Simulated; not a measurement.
# Ba2Ga4Cl2Sb2, r2SCAN: a self-consistent calculation at fixed positions

Program: an electronic-structure code (development build), plane waves with its own PAW datasets. The cell is a known structure type with other elements put in, then strained and with its atoms displaced. It was generated, and needn't be a real material.

## Input

Lengths are in Å, energies in eV and positions fractional. Keys for the starting density, mixing and convergence are left out.

```yaml
crystal:
  lattice:
    - [6.396127, -0.001963, 0.040248]
    - [3.20021, -6.947897, 0.094652]
    - [-0.037942, 0.064246, -5.806946]
  atoms:
    - { symbol: Ba, position: [0.878785, 0.258677, 0.753426] }
    - { symbol: Ba, position: [0.131729, 0.729525, 0.216945] }
    - { symbol: Ga, position: [0.314467, 0.995952, 0.006133] }
    - { symbol: Ga, position: [0.713207, 0.99466, 0.503481] }
    - { symbol: Ga, position: [0.725229, 0.00424, 0.003511] }
    - { symbol: Ga, position: [0.287427, 0.00897, 0.488426] }
    - { symbol: Cl, position: [0.255822, 0.514517, 0.769555] }
    - { symbol: Cl, position: [0.758432, 0.489262, 0.230177] }
    - { symbol: Sb, position: [0.590214, 0.856501, 0.743282] }
    - { symbol: Sb, position: [0.454606, 0.118575, 0.288345] }
kpoints:
  mp_grid: { grid: [3, 3, 3], shift: [0.0, 0.5, 0.5] }
magnetization:
  spin_polarized: false
scf:
  occupations: { method: gaussian, width: 0.1651 }
  lower_state_search: "off"
hamiltonian:
  pseudopotentials: { kind: paw }
  xc: r2scan
basis:
  ecutwfc: 500
```

## Result

- Free energy: -42246.9045 eV per cell, -4224.6905 eV per atom (its zero depends on the PAW datasets)
- Energy extrapolated to zero smearing: -42246.8970 eV per cell
- Valence electrons: 116
- k-points at the start of the run: 14
- Spin: not polarised

Electrons near each atom are the smooth valence density's integral over a sphere (radii in Å: Ba 1.40, Ga 1.40, Cl 1.28, Sb 1.40). The spheres may overlap, only waves up to 11 Å⁻¹ are summed, and the values aren't ionic charges.

| Atom | Electrons |
|---|---|
| Ba 1 | 7.42 |
| Ba 2 | 7.44 |
| Ga 3 | 12.78 |
| Ga 4 | 13.42 |
| Ga 5 | 12.75 |
| Ga 6 | 13.06 |
| Cl 7 | 6.21 |
| Cl 8 | 6.20 |
| Sb 9 | 13.98 |
| Sb 10 | 14.47 |

Long-wave Fourier components of the smooth valence density, as its integral over the cell times exp(-iG·r), in electrons:

| h k l | d, Å | Re | Im |
|---|---|---|---|
| 0 1 0 | 6.946 | 52.1 | 1.23 |
| 1 1 0 | 5.810 | -25.4 | 2.24 |
| 1 0 0 | 5.809 | -24.5 | 3.73 |
| 0 0 1 | 5.806 | -0.45 | -0.77 |
| 0 1 -1 | 4.503 | 2.22 | 4.66 |
| 0 1 1 | 4.407 | -9.80 | 0.91 |
| 1 1 -1 | 4.150 | -1.24 | 0.12 |
| 1 0 -1 | 4.112 | 10.5 | -0.71 |
| 1 0 1 | 4.101 | -4.75 | 1.65 |
| 1 1 1 | 4.065 | 9.56 | 0.49 |
| 1 2 0 | 3.751 | -27.3 | 0.41 |
| 1 -1 0 | 3.750 | -24.4 | 2.70 |
| 0 2 0 | 3.473 | 37.7 | -1.55 |
| 2 1 0 | 3.198 | 1.31 | -0.51 |

This state isn't known to be the ground state.
